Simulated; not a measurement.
# Ni2Na2F6, PBE: a self-consistent calculation at fixed positions

Program: an electronic-structure code (development build), plane waves with its own PAW datasets. The cell is disordered. It was generated, and needn't be a real material.

## Input

Lengths are in Å, energies in eV and positions fractional. Keys for the starting density, mixing and convergence are left out.

```yaml
crystal:
  lattice:
    - [5.019068, -0.477927, 1.243007]
    - [1.176811, 3.809484, 0.772825]
    - [-1.764959, -2.508314, 5.211562]
  atoms:
    - { symbol: Ni, position: [0.231422, 0.248668, 0.965352] }
    - { symbol: Ni, position: [0.983983, 0.592502, 0.359256] }
    - { symbol: Na, position: [0.692094, 0.213317, 0.708194] }
    - { symbol: Na, position: [0.442699, 0.81391, 0.254578] }
    - { symbol: F, position: [0.860515, 0.204285, 0.081631] }
    - { symbol: F, position: [0.228644, 0.265942, 0.598643] }
    - { symbol: F, position: [0.165142, 0.903621, 0.638261] }
    - { symbol: F, position: [0.063476, 0.664157, 0.786407] }
    - { symbol: F, position: [0.023527, 0.79421, 0.075866] }
    - { symbol: F, position: [0.686181, 0.267527, 0.323683] }
kpoints:
  mp_grid: { grid: [4, 5, 3], shift: [0.0, 0.5, 0.0] }
magnetization:
  spin_polarized: false
scf:
  occupations: { method: fermi_dirac }
  lower_state_search: "off"
hamiltonian:
  pseudopotentials: { kind: paw }
  xc: pbe
basis:
  ecutwfc: 420
```

## Result

- Free energy: -19485.3647 eV per cell, -1948.5365 eV per atom (its zero depends on the PAW datasets)
- Energy extrapolated to zero smearing: -19485.1708 eV per cell
- Valence electrons: 96
- k-points at the start of the run: 31
- Spin: not polarised

Electrons near each atom are the smooth valence density's integral over a sphere (radii in Å: Ni 1.38, Na 1.40, F 0.96). The spheres may overlap, only waves up to 11 Å⁻¹ are summed, and the values aren't ionic charges.

| Atom | Electrons |
|---|---|
| Ni 1 | 17.32 |
| Ni 2 | 17.26 |
| Na 3 | 8.28 |
| Na 4 | 8.33 |
| F 5 | 6.76 |
| F 6 | 6.72 |
| F 7 | 6.72 |
| F 8 | 6.73 |
| F 9 | 6.73 |
| F 10 | 6.71 |

Long-wave Fourier components of the smooth valence density, as the integral over the cell of the density times exp(-iG·r), in electrons:

| h k l | d, Å | Re | Im |
|---|---|---|---|
| 0 0 1 | 5.745 | 3.78 | -6.53 |
| 1 0 0 | 5.038 | 25.6 | -14.2 |
| 1 0 1 | 3.864 | 13.2 | -9.85 |
| 0 1 0 | 3.749 | -4.01 | -10.7 |
| 1 0 -1 | 3.716 | -9.98 | -7.58 |
| 0 1 -1 | 3.710 | -5.99 | -19.2 |
| 1 1 0 | 3.426 | -9.60 | 9.63 |
| 1 1 -1 | 3.344 | 3.93 | -5.72 |
| 0 0 2 | 2.873 | -3.98 | 3.40 |
| 0 1 1 | 2.771 | 18.4 | -3.22 |
| 1 -1 1 | 2.725 | 18.4 | 21.2 |
| 0 1 -2 | 2.724 | 6.78 | 2.26 |
| 1 -1 0 | 2.713 | -14.0 | -13.2 |
| 1 1 1 | 2.658 | -7.38 | 1.93 |

This state isn't known to be the ground state. Spin polarisation was switched off, and a magnetic state may lie much lower.
